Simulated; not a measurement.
# K4F, r2SCAN: a self-consistent calculation at fixed positions

Program: an electronic-structure code (development build), plane waves with its own PAW datasets. The system is an isolated atom, molecule or cluster in a periodic box.

## Input

Lengths are in Å, energies in eV and positions fractional. Keys for the starting density, mixing and convergence are left out.

```yaml
crystal:
  lattice:
    - [15.872564, 0.0, 0.0]
    - [0.0, 15.872564, 0.0]
    - [0.0, 0.0, 15.872564]
  atoms:
    - { symbol: K, position: [0.5, 0.371738519, 0.397785819] }
    - { symbol: K, position: [0.5, 0.628261481, 0.397785819] }
    - { symbol: K, position: [0.371738519, 0.5, 0.602214181] }
    - { symbol: F, position: [0.5, 0.5, 0.5] }
    - { symbol: K, position: [0.628261481, 0.5, 0.602214181] }
kpoints:
  mp_grid: { grid: [1, 1, 1], shift: [0.0, 0.0, 0.0] }
magnetization:
  spin_polarized: false
scf:
  occupations: { method: fermi_dirac }
  lower_state_search: "off"
hamiltonian:
  pseudopotentials: { kind: paw }
  xc: r2scan
basis:
  ecutwfc: 500
```

## Result

- Free energy: -6980.0446 eV per cell, -1396.0089 eV per atom (its zero depends on the PAW datasets)
- Energy extrapolated to zero smearing: -6979.9141 eV per cell
- Valence electrons: 43
- k-points at the start of the run: 1
- Spin: not polarised

Electrons near each atom are the smooth valence density's integral over a sphere (radii in Å: K 1.40, F 0.96). The spheres may overlap, only waves up to 11 Å⁻¹ are summed, and the values aren't ionic charges.

| Atom | Electrons |
|---|---|
| K 1 | 7.80 |
| K 2 | 7.80 |
| K 3 | 7.80 |
| F 4 | 6.70 |
| K 5 | 7.80 |

Long-wave Fourier components of the smooth valence density, as its integral over the cell times exp(-iG·r), in electrons:

| h k l | d, Å | Re | Im |
|---|---|---|---|
| 0 0 1 | 15.873 | -34.8 | 0.00 |
| 0 1 0 | 15.873 | -36.5 | 0.00 |
| 1 0 0 | 15.873 | -36.5 | 0.00 |
| 0 1 1 | 11.224 | 29.8 | -2.95 |
| 0 1 -1 | 11.224 | 29.8 | 2.95 |
| 1 0 1 | 11.224 | 29.8 | 2.95 |
| 1 0 -1 | 11.224 | 29.8 | -2.95 |
| 1 1 0 | 11.224 | 30.4 | 0.00 |
| 1 -1 0 | 11.224 | 30.4 | 0.00 |
| 1 1 1 | 9.164 | -25.1 | 0.00 |
| 1 1 -1 | 9.164 | -25.1 | 0.00 |
| 1 -1 1 | 9.164 | -25.1 | 0.00 |
| 1 -1 -1 | 9.164 | -25.1 | 0.00 |
| 0 0 2 | 7.936 | 16.0 | 0.00 |

This state isn't known to be the ground state.
